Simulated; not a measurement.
# SeBi2O2, a composed functional: a self-consistent calculation at fixed positions

Program: an electronic-structure code (development build), plane waves with its own PAW datasets. The cell is strained, with displaced atoms. It was generated, and needn't be a real material.

## Input

Lengths are in Å, energies in eV and positions fractional. Keys for the starting density, mixing and convergence are left out.

```yaml
crystal:
  lattice:
    - [0.003082, 3.882227, 0.040869]
    - [3.797969, 0.003082, -8.3e-05]
    - [1.900656, 1.878516, -5.979064]
  atoms:
    - { symbol: Se, position: [0.985895, 0.955242, 0.00014] }
    - { symbol: Bi, position: [0.321066, 0.348229, 0.315455] }
    - { symbol: Bi, position: [0.631972, 0.610258, 0.733497] }
    - { symbol: O, position: [0.450926, 0.986212, 0.042601] }
    - { symbol: O, position: [0.992248, 0.520638, 0.99537] }
kpoints:
  mp_grid: { grid: [5, 5, 3], shift: [0.0, 0.0, 0.5] }
magnetization:
  spin_polarized: false
scf:
  occupations: { method: fermi_dirac }
  lower_state_search: "off"
hamiltonian:
  pseudopotentials: { kind: paw }
  xc: { exchange: r2scan, correlation: pbesol }
basis:
  ecutwfc: 500
```

## Result

- Free energy: -31468.4583 eV per cell, -6293.6917 eV per atom (its zero depends on the PAW datasets)
- Energy extrapolated to zero smearing: -31468.4269 eV per cell
- Valence electrons: 58
- k-points at the start of the run: 38
- Spin: not polarised

Electrons near each atom are the smooth valence density's integral over a sphere (radii in Å: Se 1.40, Bi 1.40, O 0.95). The spheres may overlap, only waves up to 11 Å⁻¹ are summed, and the values aren't ionic charges.

| Atom | Electrons |
|---|---|
| Se 1 | 16.27 |
| Bi 2 | 12.63 |
| Bi 3 | 12.67 |
| O 4 | 5.78 |
| O 5 | 5.95 |

Long-wave Fourier components of the smooth valence density, as the integral over the cell of the density times exp(-iG·r), in electrons:

| h k l | d, Å | Re | Im |
|---|---|---|---|
| 0 0 1 | 5.998 | 18.8 | -0.36 |
| 1 0 0 | 3.716 | 1.84 | -1.70 |
| 1 0 1 | 3.670 | -0.36 | 1.33 |
| 0 1 1 | 3.621 | 1.55 | 3.09 |
| 0 1 0 | 3.621 | -0.97 | 2.64 |
| 0 0 2 | 2.999 | 5.86 | 2.09 |
| 1 0 -1 | 2.815 | 24.0 | 2.79 |
| 1 0 2 | 2.756 | 22.8 | 0.24 |
| 0 1 2 | 2.754 | 22.6 | -1.17 |
| 0 1 -1 | 2.754 | 21.6 | 8.39 |
| 1 1 1 | 2.717 | 15.1 | 5.04 |
| 1 -1 0 | 2.712 | 15.6 | -3.26 |
| 1 1 0 | 2.489 | -1.24 | 1.45 |
| 1 -1 -1 | 2.485 | -2.76 | -4.96 |

This state isn't known to be the ground state.
